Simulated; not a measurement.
# NaZn4In3, r2SCAN with spin-orbit coupling: a self-consistent calculation at fixed positions

Program: an electronic-structure code (development build), plane waves with its own PAW datasets. The cell is a known structure type with other elements put in, at an estimated volume. It was generated, and needn't be a real material.

## Input

Lengths are in Å, energies in eV and positions fractional. Keys for the starting density, mixing and convergence are left out.

```yaml
crystal:
  lattice:
    - [2.174502, 3.766342, 0.0]
    - [-2.174502, 3.766342, 0.0]
    - [0.0, -2.510894, 11.425164]
  atoms:
    - { symbol: Na, position: [0.5, 0.5, 0.5] }
    - { symbol: Zn, position: [0.09206, 0.09206, 0.27618] }
    - { symbol: Zn, position: [0.90794, 0.90794, 0.72382] }
    - { symbol: Zn, position: [0.3006, 0.3006, 0.9018] }
    - { symbol: Zn, position: [0.6994, 0.6994, 0.0982] }
    - { symbol: In, position: [0.22599, 0.22599, 0.67797] }
    - { symbol: In, position: [0.77401, 0.77401, 0.32203] }
    - { symbol: In, position: [0.0, 0.0, 0.0] }
kpoints:
  mp_grid: { grid: [5, 5, 2], shift: [0.5, 0.5, 0.5] }
magnetization:
  noncollinear: true
  spin_orbit: true
scf:
  occupations: { method: fermi_dirac, width: 0.145 }
hamiltonian:
  pseudopotentials: { kind: paw_fr }
  xc: r2scan
basis:
  ecutwfc: 500
```

## Result

- Free energy: -31587.4250 eV per cell, -3948.4281 eV per atom (its zero depends on the PAW datasets)
- Energy extrapolated to zero smearing: -31587.3245 eV per cell
- Valence electrons: 96
- k-points at the start of the run: 15
- Spin: spinor wavefunctions, with every site's spin moment under 0.01 μB

Electrons near each atom are the smooth valence density's integral over a sphere (radii in Å: Na 1.40, Zn 1.40, In 1.40). The spheres may overlap, only waves up to 11 Å⁻¹ are summed, and the values aren't ionic charges.

| Atom | Electrons |
|---|---|
| Na 1 | 8.24 |
| Zn 2 | 11.29 |
| Zn 3 | 11.29 |
| Zn 4 | 11.21 |
| Zn 5 | 11.21 |
| In 6 | 11.65 |
| In 7 | 11.65 |
| In 8 | 11.52 |

Long-wave Fourier components of the smooth valence density, as its integral over the cell times exp(-iG·r), in electrons:

| h k l | d, Å | Re | Im |
|---|---|---|---|
| 0 0 1 | 11.425 | 8.02 | 0.00 |
| 0 0 2 | 5.713 | -7.79 | 0.00 |
| 0 0 3 | 3.808 | 23.3 | 0.00 |
| 0 1 0 | 3.744 | 14.2 | 0.00 |
| 1 1 -1 | 3.744 | 14.2 | 0.00 |
| 1 0 0 | 3.744 | 14.2 | 0.00 |
| 0 1 -1 | 3.679 | -8.41 | 0.00 |
| 1 1 0 | 3.679 | -8.42 | 0.00 |
| 1 0 -1 | 3.679 | -8.41 | 0.00 |
| 0 1 1 | 3.448 | 22.3 | 0.00 |
| 1 1 -2 | 3.448 | 22.3 | 0.00 |
| 1 0 1 | 3.448 | 22.3 | 0.00 |
| 0 1 -2 | 3.301 | -22.3 | 0.00 |
| 1 1 1 | 3.301 | -22.4 | 0.00 |

This state isn't known to be the ground state.
